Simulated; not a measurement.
# Sn2Rb4Au7, a composed functional: a self-consistent calculation at fixed positions

Program: an electronic-structure code (development build), plane waves with its own PAW datasets. The cell is a known structure type with other elements put in, at an estimated volume, with no exact symmetry. It was generated, and needn't be a real material.

## Input

Lengths are in Å, energies in eV and positions fractional. Keys for the starting density, mixing and convergence are left out.

```yaml
crystal:
  lattice:
    - [6.83996553, -0.01574198, -0.0163152]
    - [-3.43361616, 5.91894319, 0.01556408]
    - [-3.44778967, 1.99042131, 9.6696088]
  atoms:
    - { symbol: Sn, position: [0.478415, 0.558475, 0.350192] }
    - { symbol: Sn, position: [0.563051, 0.476423, 0.652042] }
    - { symbol: Rb, position: [0.827234, 0.1886, 0.451142] }
    - { symbol: Rb, position: [0.195262, 0.798015, 0.561245] }
    - { symbol: Au, position: [0.026574, 0.984067, 0.015023] }
    - { symbol: Au, position: [0.818201, 0.206531, 0.778299] }
    - { symbol: Au, position: [0.800644, 0.820105, 0.766017] }
    - { symbol: Au, position: [0.201717, 0.220139, 0.753329] }
    - { symbol: Au, position: [0.18937, 0.765322, 0.234106] }
    - { symbol: Au, position: [0.822464, 0.793198, 0.22409] }
    - { symbol: Au, position: [0.200838, 0.205246, 0.224317] }
    - { symbol: Rb, position: [0.664209, 0.287824, 0.065603] }
    - { symbol: Rb, position: [0.31686, 0.681577, 0.943708] }
kpoints:
  mp_grid: { grid: [3, 3, 2], shift: [0.0, 0.0, 0.0] }
magnetization:
  spin_polarized: false
scf:
  occupations: { method: fermi_dirac }
hamiltonian:
  pseudopotentials: { kind: paw }
  xc:
    exchange: { pbe: { weight: 1.0, kappa: 1.013, mu: 0.2661 } }
    correlation: { pbe: 1.0 }
basis:
  ecutwfc: 420
```

## Result

- Free energy: -117943.9589 eV per cell, -9072.6122 eV per atom (its zero depends on the PAW datasets)
- Energy extrapolated to zero smearing: -117943.9048 eV per cell
- Valence electrons: 197
- k-points at the start of the run: 10
- Spin: not polarised

Electrons near each atom are the smooth valence density's integral over a sphere (radii in Å: Sn 1.40, Rb 1.40, Au 1.40). The spheres may overlap, only waves up to 11 Å⁻¹ are summed, and the values aren't ionic charges.

| Atom | Electrons |
|---|---|
| Sn 1 | 12.35 |
| Sn 2 | 12.40 |
| Rb 3 | 7.47 |
| Rb 4 | 7.46 |
| Au 5 | 17.99 |
| Au 6 | 17.88 |
| Au 7 | 17.97 |
| Au 8 | 17.94 |
| Au 9 | 17.97 |
| Au 10 | 18.02 |
| Au 11 | 17.90 |
| Rb 12 | 7.46 |
| Rb 13 | 7.46 |

Long-wave Fourier components of the smooth valence density, as its integral over the cell times exp(-iG·r), in electrons:

| h k l | d, Å | Re | Im |
|---|---|---|---|
| 0 0 1 | 9.659 | 15.5 | -1.26 |
| 1 -1 -1 | 5.818 | 24.0 | -4.61 |
| 0 1 0 | 5.789 | 19.1 | 3.18 |
| 1 0 0 | 5.786 | 28.3 | -1.86 |
| 1 -1 0 | 5.479 | 54.6 | 1.14 |
| 0 1 1 | 5.478 | 52.8 | 1.36 |
| 1 0 -1 | 5.477 | 49.4 | -0.41 |
| 0 0 2 | 4.829 | -63.6 | -7.98 |
| 1 -1 -2 | 4.602 | -10.4 | 2.49 |
| 0 1 -1 | 4.574 | -4.82 | -1.46 |
| 1 0 1 | 4.572 | -4.31 | -4.13 |
| 0 1 2 | 4.143 | -0.07 | -1.96 |
| 1 0 -2 | 4.143 | -5.11 | 2.23 |
| 1 -1 1 | 4.134 | -6.83 | -2.89 |

This state isn't known to be the ground state.
